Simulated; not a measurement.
# Te2FeDy6, PBE: a self-consistent calculation at fixed positions

Program: an electronic-structure code (development build), plane waves with its own PAW datasets. The cell is a crystal's, with a point defect. It was generated, and needn't be a real material.

## Input

Lengths are in Å, energies in eV and positions fractional. Keys for the starting density, mixing and convergence are left out.

```yaml
crystal:
  lattice:
    - [8.456348, 0.048638, -0.028766]
    - [-4.186052, 7.204264, -0.021941]
    - [-0.014008, -0.020425, 4.001111]
  atoms:
    - { symbol: Te, position: [0.355555, 0.684486, 0.004298] }
    - { symbol: Fe, position: [0.681755, 0.333175, 0.012592] }
    - { symbol: Dy, position: [0.606503, 0.001068, 0.504323] }
    - { symbol: Dy, position: [0.397623, 0.384108, 0.501874] }
    - { symbol: Dy, position: [0.992202, 0.597068, 0.547655] }
    - { symbol: Te, position: [0.991174, 0.975124, 0.491412] }
    - { symbol: Dy, position: [0.241944, 0.987271, 0.007063] }
    - { symbol: Dy, position: [0.77037, 0.753882, 0.982674] }
    - { symbol: Dy, position: [0.007925, 0.252846, 0.009408] }
kpoints:
  mp_grid: { grid: [3, 3, 5], shift: [0.5, 0.5, 0.0] }
magnetization:
  spin_polarized: false
scf:
  occupations: { method: fermi_dirac }
  lower_state_search: "off"
hamiltonian:
  pseudopotentials: { kind: paw }
  xc: pbe
basis:
  ecutwfc: 420
```

## Result

- Free energy: -82054.5936 eV per cell, -9117.1771 eV per atom (its zero depends on the PAW datasets)
- Energy extrapolated to zero smearing: -82052.3526 eV per cell
- Valence electrons: 168
- k-points at the start of the run: 23
- Spin: not polarised

Electrons near each atom are the smooth valence density's integral over a sphere (radii in Å: Te 1.40, Fe 1.40, Dy 1.40). The spheres may overlap, only waves up to 11 Å⁻¹ are summed, and the values aren't ionic charges.

| Atom | Electrons |
|---|---|
| Te 1 | 14.22 |
| Fe 2 | 15.21 |
| Dy 3 | 17.89 |
| Dy 4 | 17.86 |
| Dy 5 | 17.91 |
| Te 6 | 14.51 |
| Dy 7 | 18.05 |
| Dy 8 | 18.13 |
| Dy 9 | 17.98 |

Long-wave Fourier components of the smooth valence density, as the integral over the cell of the density times exp(-iG·r), in electrons:

| h k l | d, Å | Re | Im |
|---|---|---|---|
| 1 0 0 | 7.336 | 10.0 | 3.45 |
| 1 -1 0 | 7.262 | 6.25 | -4.49 |
| 0 1 0 | 7.228 | 8.89 | 2.01 |
| 2 -1 0 | 4.228 | 5.23 | -8.26 |
| 1 1 0 | 4.207 | 0.35 | 2.91 |
| 1 -2 0 | 4.166 | 0.31 | 1.48 |
| 0 0 1 | 4.001 | 13.8 | 3.12 |
| 2 0 0 | 3.668 | 7.67 | 4.35 |
| 2 -2 0 | 3.631 | 7.16 | -3.07 |
| 0 2 0 | 3.614 | 2.91 | 10.4 |
| 1 0 -1 | 3.529 | 4.89 | -2.57 |
| 0 1 -1 | 3.515 | 5.67 | 3.84 |
| 1 -1 -1 | 3.506 | -3.26 | 1.41 |
| 1 -1 1 | 3.503 | 0.89 | -2.13 |

This state isn't known to be the ground state. Spin polarisation was switched off, and a magnetic state may lie much lower.
